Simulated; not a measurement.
# K2Br4Au2Li4Sb2, a composed functional: a self-consistent calculation at fixed positions

Program: an electronic-structure code (development build), plane waves with its own PAW datasets. The cell is a stack of two films. It was generated, and needn't be a real material.

## Input

Lengths are in Å, energies in eV and positions fractional. Keys for the starting density, mixing and convergence are left out.

```yaml
crystal:
  lattice:
    - [4.851374, 0.008397, -0.000582]
    - [2.418415, -4.205159, -0.002939]
    - [-0.001987, 0.010449, 16.608669]
  atoms:
    - { symbol: K, position: [0.458869, 0.198301, 0.150122] }
    - { symbol: K, position: [0.789559, 0.546944, 0.456081] }
    - { symbol: Br, position: [0.796679, 0.54588, 0.22679] }
    - { symbol: Br, position: [0.120801, 0.868517, 0.530533] }
    - { symbol: Br, position: [0.140627, 0.875222, 0.072067] }
    - { symbol: Br, position: [0.455839, 0.19634, 0.381039] }
    - { symbol: Au, position: [0.949782, 0.783519, 0.739213] }
    - { symbol: Au, position: [0.297207, 0.095156, 0.91435] }
    - { symbol: Li, position: [0.623065, 0.447613, 0.691653] }
    - { symbol: Li, position: [0.961487, 0.780488, 0.875693] }
    - { symbol: Sb, position: [0.308022, 0.102319, 0.779467] }
    - { symbol: Sb, position: [0.61195, 0.444446, 0.961494] }
    - { symbol: Li, position: [0.270611, 0.129095, 0.646484] }
    - { symbol: Li, position: [0.617238, 0.448031, 0.824946] }
kpoints:
  mp_grid: { grid: [4, 4, 1], shift: [0.0, 0.0, 0.5] }
magnetization:
  spin_polarized: false
scf:
  occupations: { method: fermi_dirac, width: 0.0268 }
  lower_state_search: "off"
hamiltonian:
  pseudopotentials: { kind: paw }
  xc: { exchange: r2scan, correlation: pbe }
basis:
  ecutwfc: 500
```

## Result

- Free energy: -54403.3233 eV per cell, -3885.9517 eV per atom (its zero depends on the PAW datasets)
- Energy extrapolated to zero smearing: -54403.3126 eV per cell
- Valence electrons: 126
- k-points at the start of the run: 10
- Spin: not polarised

Electrons near each atom are the smooth valence density's integral over a sphere (radii in Å: K 1.40, Br 1.40, Au 1.40, Li 1.40, Sb 1.40). The spheres may overlap, only waves up to 11 Å⁻¹ are summed, and the values aren't ionic charges.

| Atom | Electrons |
|---|---|
| K 1 | 7.89 |
| K 2 | 7.90 |
| Br 3 | 6.07 |
| Br 4 | 6.09 |
| Br 5 | 6.07 |
| Br 6 | 6.10 |
| Au 7 | 17.90 |
| Au 8 | 18.13 |
| Li 9 | 2.54 |
| Li 10 | 2.97 |
| Sb 11 | 13.57 |
| Sb 12 | 13.12 |
| Li 13 | 2.90 |
| Li 14 | 3.05 |

Long-wave Fourier components of the smooth valence density, as its integral over the cell times exp(-iG·r), in electrons:

| h k l | d, Å | Re | Im |
|---|---|---|---|
| 0 0 1 | 16.609 | 24.4 | 33.1 |
| 0 0 2 | 8.304 | -5.68 | 19.1 |
| 0 0 3 | 5.536 | -8.70 | -10.2 |
| 1 0 0 | 4.210 | -5.59 | -10.3 |
| 0 1 0 | 4.209 | 10.8 | -5.85 |
| 1 1 0 | 4.197 | -12.9 | -5.55 |
| 0 0 4 | 4.152 | 15.2 | 24.2 |
| 0 1 -1 | 4.082 | 12.7 | -28.5 |
| 1 0 1 | 4.081 | -1.78 | -0.91 |
| 1 0 -1 | 4.080 | -26.9 | -20.4 |
| 0 1 1 | 4.079 | -1.02 | 2.73 |
| 1 1 -1 | 4.070 | 2.67 | -1.85 |
| 1 1 1 | 4.068 | 1.36 | -11.9 |
| 0 1 -2 | 3.756 | -19.7 | -8.02 |

This state isn't known to be the ground state.
